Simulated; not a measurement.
# SrTiO3, a composed functional: a self-consistent calculation at fixed positions

Program: an electronic-structure code (development build), plane waves with its own PAW datasets. The cell matches entry 9006864 of the Crystallography Open Database, at 0.993 times its volume per atom.

## Input

Lengths are in Å, energies in eV and positions fractional. Keys for the starting density, mixing and convergence are left out.

```yaml
crystal:
  lattice:
    - [3.895679, 0.0, 0.0]
    - [0.0, 3.895679, 0.0]
    - [0.0, 0.0, 3.895679]
  atoms:
    - { symbol: Sr, position: [0.5, 0.5, 0.5], spin: 0.0 }
    - { symbol: Ti, position: [0.0, 0.0, 0.0], spin: 1.0 }
    - { symbol: O, position: [0.5, 0.0, 0.0], spin: 0.0 }
    - { symbol: O, position: [0.0, 0.5, 0.0], spin: 0.0 }
    - { symbol: O, position: [0.0, 0.0, 0.5], spin: 0.0 }
kpoints:
  mp_grid: { grid: [3, 3, 3], shift: [0, 0, 0] }
magnetization:
  spin_polarized: true
scf:
  occupations: { method: fermi_dirac }
hamiltonian:
  pseudopotentials: { kind: paw }
  xc:
    exchange: hjs_pbesol
    correlation: pbesol
    exx: { coeff: 0.333, omega: 0.298 }
basis:
  ecutwfc: 420
```

## Result

The hybrid ran on the mesh above. Its free energy and density were then corrected to a 5×5×5 mesh, by adding the change that a PBEsol run showed between the two meshes.

- Free energy: -7696.7384 eV per cell, -1539.3477 eV per atom (its zero depends on the PAW datasets)
- Valence electrons: 40
- k-points at the start of the run: 4
- Spin: collinear, with every site's spin moment under 0.01 μB

Electrons near each atom are the smooth valence density's integral over a sphere (radii in Å: Sr 1.40, Ti 1.40, O 0.95). The spheres may overlap, only waves up to 11 Å⁻¹ are summed, and the values aren't ionic charges.

| Atom | Electrons |
|---|---|
| Sr 1 | 8.04 |
| Ti 2 | 12.02 |
| O 3 | 5.79 |
| O 4 | 5.79 |
| O 5 | 5.79 |

Long-wave Fourier components of the smooth valence density, as its integral over the cell times exp(-iG·r), in electrons:

| h k l | d, Å | Re | Im |
|---|---|---|---|
| 0 0 1 | 3.896 | 7.56 | 0.00 |
| 0 1 0 | 3.896 | 7.56 | 0.00 |
| 1 0 0 | 3.896 | 7.56 | 0.00 |
| 0 1 1 | 2.755 | 6.43 | 0.00 |
| 0 1 -1 | 2.755 | 6.43 | 0.00 |
| 1 0 1 | 2.755 | 6.43 | 0.00 |
| 1 0 -1 | 2.755 | 6.43 | 0.00 |
| 1 1 0 | 2.755 | 6.43 | 0.00 |
| 1 -1 0 | 2.755 | 6.43 | 0.00 |
| 1 1 1 | 2.249 | -8.22 | 0.00 |
| 1 1 -1 | 2.249 | -8.22 | 0.00 |
| 1 -1 1 | 2.249 | -8.22 | 0.00 |
| 1 -1 -1 | 2.249 | -8.22 | 0.00 |
| 0 0 2 | 1.948 | 15.5 | 0.00 |

This state isn't known to be the ground state.
